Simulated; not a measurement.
# Au2Rb2Tl2, PBE: a self-consistent calculation at fixed positions

Program: an electronic-structure code (development build), plane waves with its own PAW datasets. The cell is a known structure type with other elements put in, at an estimated volume. It was generated, and needn't be a real material.

## Input

Lengths are in Å, energies in eV and positions fractional. Keys for the starting density, mixing and convergence are left out.

```yaml
crystal:
  lattice:
    - [4.849208, 0.0, 0.0]
    - [0.0, 4.849208, 0.0]
    - [0.0, 0.0, 8.672407]
  atoms:
    - { symbol: Au, position: [0.0, 0.5, 0.178] }
    - { symbol: Au, position: [0.5, 0.0, 0.822] }
    - { symbol: Rb, position: [0.0, 0.5, 0.646] }
    - { symbol: Rb, position: [0.5, 0.0, 0.354] }
    - { symbol: Tl, position: [0.0, 0.0, 0.0] }
    - { symbol: Tl, position: [0.5, 0.5, 0.0] }
kpoints:
  mp_grid: { grid: [4, 4, 2], shift: [0.0, 0.0, 0.5] }
magnetization:
  spin_polarized: false
scf:
  occupations: { method: fermi_dirac }
  lower_state_search: "off"
hamiltonian:
  pseudopotentials: { kind: paw }
  xc: pbe
basis:
  ecutwfc: 420
```

## Result

- Free energy: -55722.5483 eV per cell, -9287.0914 eV per atom (its zero depends on the PAW datasets)
- Energy extrapolated to zero smearing: -55722.5146 eV per cell
- Valence electrons: 82
- k-points at the start of the run: 6
- Spin: not polarised

Electrons near each atom are the smooth valence density's integral over a sphere (radii in Å: Au 1.40, Rb 1.40, Tl 1.40). The spheres may overlap, only waves up to 11 Å⁻¹ are summed, and the values aren't ionic charges.

| Atom | Electrons |
|---|---|
| Au 1 | 17.82 |
| Au 2 | 17.82 |
| Rb 3 | 7.45 |
| Rb 4 | 7.45 |
| Tl 5 | 11.32 |
| Tl 6 | 11.32 |

Long-wave Fourier components of the smooth valence density, as its integral over the cell times exp(-iG·r), in electrons:

| h k l | d, Å | Re | Im |
|---|---|---|---|
| 0 0 1 | 8.672 | 29.9 | 0.00 |
| 0 0 2 | 4.336 | -3.25 | 0.00 |
| 0 1 1 | 4.232 | 0.00 | 17.5 |
| 0 1 -1 | 4.232 | 0.00 | -17.5 |
| 1 0 1 | 4.232 | 0.00 | -17.5 |
| 1 0 -1 | 4.232 | 0.00 | 17.5 |
| 1 1 0 | 3.429 | -20.1 | 0.00 |
| 1 -1 0 | 3.429 | -20.1 | 0.00 |
| 0 1 2 | 3.232 | 0.00 | 28.3 |
| 0 1 -2 | 3.232 | 0.00 | -28.3 |
| 1 0 2 | 3.232 | 0.00 | -28.3 |
| 1 0 -2 | 3.232 | 0.00 | 28.3 |
| 1 1 1 | 3.189 | 9.46 | 0.00 |
| 1 1 -1 | 3.189 | 9.46 | 0.00 |

This state isn't known to be the ground state.
